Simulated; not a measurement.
# Ag4In2, a composed functional: a self-consistent calculation at fixed positions

Program: an electronic-structure code (development build), plane waves with its own PAW datasets. The cell is a known structure type with other elements put in, at an estimated volume. It was generated, and needn't be a real material.

## Input

Lengths are in Å, energies in eV and positions fractional. Keys for the starting density, mixing and convergence are left out.

```yaml
crystal:
  lattice:
    - [2.289717, 3.965903, 0.0]
    - [-2.289717, 3.965903, 0.0]
    - [0.0, 0.0, 5.580249]
  atoms:
    - { symbol: Ag, position: [0.3333, 0.3334, 0.25] }
    - { symbol: Ag, position: [0.6666, 0.6667, 0.75] }
    - { symbol: Ag, position: [0.0, 0.0, 0.0] }
    - { symbol: Ag, position: [0.0, 0.0, 0.5] }
    - { symbol: In, position: [0.3333, 0.3334, 0.75] }
    - { symbol: In, position: [0.6666, 0.6667, 0.25] }
kpoints:
  mp_grid: { grid: [3, 3, 2], shift: [0, 0, 0] }
magnetization:
  spin_polarized: false
scf:
  occupations: { method: fermi_dirac }
hamiltonian:
  pseudopotentials: { kind: paw }
  xc: { exchange: pbesol, correlation: pbesol, exx: { coeff: 0.252 } }
basis:
  ecutwfc: 420
```

## Result

The hybrid ran on the mesh above. Its free energy and density were then corrected to a 5×5×3 mesh, by adding the change that a PBEsol run showed between the two meshes.

- Free energy: -41275.8154 eV per cell, -6879.3026 eV per atom (its zero depends on the PAW datasets)
- Valence electrons: 102
- k-points at the start of the run: 8
- Spin: not polarised

Electrons near each atom are the smooth valence density's integral over a sphere (radii in Å: Ag 1.40, In 1.40). The spheres may overlap, only waves up to 11 Å⁻¹ are summed, and the values aren't ionic charges.

| Atom | Electrons |
|---|---|
| Ag 1 | 18.32 |
| Ag 2 | 18.32 |
| Ag 3 | 18.19 |
| Ag 4 | 18.19 |
| In 5 | 11.64 |
| In 6 | 11.64 |

Long-wave Fourier components of the smooth valence density, as its integral over the cell times exp(-iG·r), in electrons:

| h k l | d, Å | Re | Im |
|---|---|---|---|
| 0 1 0 | 3.966 | 5.64 | 0.01 |
| 1 0 0 | 3.966 | 5.64 | -0.01 |
| 1 1 0 | 3.966 | 5.65 | 0.00 |
| 0 1 1 | 3.233 | -9.11 | 0.00 |
| 0 1 -1 | 3.233 | 9.11 | 0.00 |
| 1 0 1 | 3.233 | -9.11 | 0.00 |
| 1 0 -1 | 3.233 | 9.11 | 0.00 |
| 1 1 1 | 3.233 | 9.12 | 0.00 |
| 1 1 -1 | 3.233 | -9.12 | 0.00 |
| 0 0 2 | 2.790 | -14.1 | 0.00 |
| 1 -1 0 | 2.290 | 50.8 | 0.02 |
| 1 2 0 | 2.290 | 50.7 | -0.01 |
| 2 1 0 | 2.290 | 50.7 | 0.01 |
| 0 1 2 | 2.282 | 35.1 | 0.00 |

This state isn't known to be the ground state.
